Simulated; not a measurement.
# O4Co2H2, a composed functional: a self-consistent calculation at fixed positions

Program: an electronic-structure code (development build), plane waves with its own PAW datasets. The cell is a known structure type with other elements put in, at an estimated volume. It was generated, and needn't be a real material.

## Input

Lengths are in Å, energies in eV and positions fractional. Keys for the starting density, mixing and convergence are left out.

```yaml
crystal:
  lattice:
    - [3.02108043, 0.0, 0.0]
    - [1.51054021, -6.1304396, 0.0]
    - [0.0, 0.0, -3.79596836]
  atoms:
    - { symbol: O, position: [0.074, 0.852, 0.718] }
    - { symbol: O, position: [0.926, 0.148, 0.218] }
    - { symbol: O, position: [0.294, 0.412, 0.736] }
    - { symbol: O, position: [0.706, 0.588, 0.236] }
    - { symbol: Co, position: [0.678, 0.644, 0.75] }
    - { symbol: Co, position: [0.322, 0.356, 0.25] }
    - { symbol: H, position: [0.523, 0.954, 0.542] }
    - { symbol: H, position: [0.477, 0.046, 0.042] }
kpoints:
  mp_grid: { grid: [6, 3, 5], shift: [0.5, 0.0, 0.5] }
magnetization:
  spin_polarized: false
scf:
  occupations: { method: fermi_dirac }
  lower_state_search: "off"
hamiltonian:
  pseudopotentials: { kind: paw }
  xc: { exchange: r2scan, correlation: pbe }
basis:
  ecutwfc: 500
```

## Result

- Free energy: -12559.1318 eV per cell, -1569.8915 eV per atom (its zero depends on the PAW datasets)
- Energy extrapolated to zero smearing: -12559.0915 eV per cell
- Valence electrons: 60
- k-points at the start of the run: 27
- Spin: not polarised

Electrons near each atom are the smooth valence density's integral over a sphere (radii in Å: O 0.95, Co 1.39, H 0.66). The spheres may overlap, only waves up to 11 Å⁻¹ are summed, and the values aren't ionic charges.

| Atom | Electrons |
|---|---|
| O 1 | 5.53 |
| O 2 | 5.53 |
| O 3 | 5.68 |
| O 4 | 5.68 |
| Co 5 | 17.16 |
| Co 6 | 17.16 |
| H 7 | 0.36 |
| H 8 | 0.36 |

Long-wave Fourier components of the smooth valence density, as the integral over the cell of the density times exp(-iG·r), in electrons:

| h k l | d, Å | Re | Im |
|---|---|---|---|
| 0 1 0 | 6.130 | -20.4 | 0.00 |
| 0 1 1 | 3.227 | -22.6 | -1.34 |
| 0 1 -1 | 3.227 | 22.6 | -1.34 |
| 0 2 0 | 3.065 | -3.70 | 0.00 |
| 1 0 0 | 2.933 | -6.05 | 0.00 |
| 1 1 0 | 2.933 | -6.05 | 0.00 |
| 1 2 0 | 2.429 | 27.8 | 0.00 |
| 1 -1 0 | 2.429 | 27.8 | 0.00 |
| 0 2 1 | 2.385 | 7.65 | -2.34 |
| 0 2 -1 | 2.385 | -7.65 | -2.34 |
| 1 0 1 | 2.321 | -9.29 | 1.15 |
| 1 0 -1 | 2.321 | 9.29 | 1.15 |
| 1 1 1 | 2.321 | 9.29 | -1.15 |
| 1 1 -1 | 2.321 | -9.29 | -1.15 |

This state isn't known to be the ground state. Spin polarisation was switched off, and a magnetic state may lie much lower.
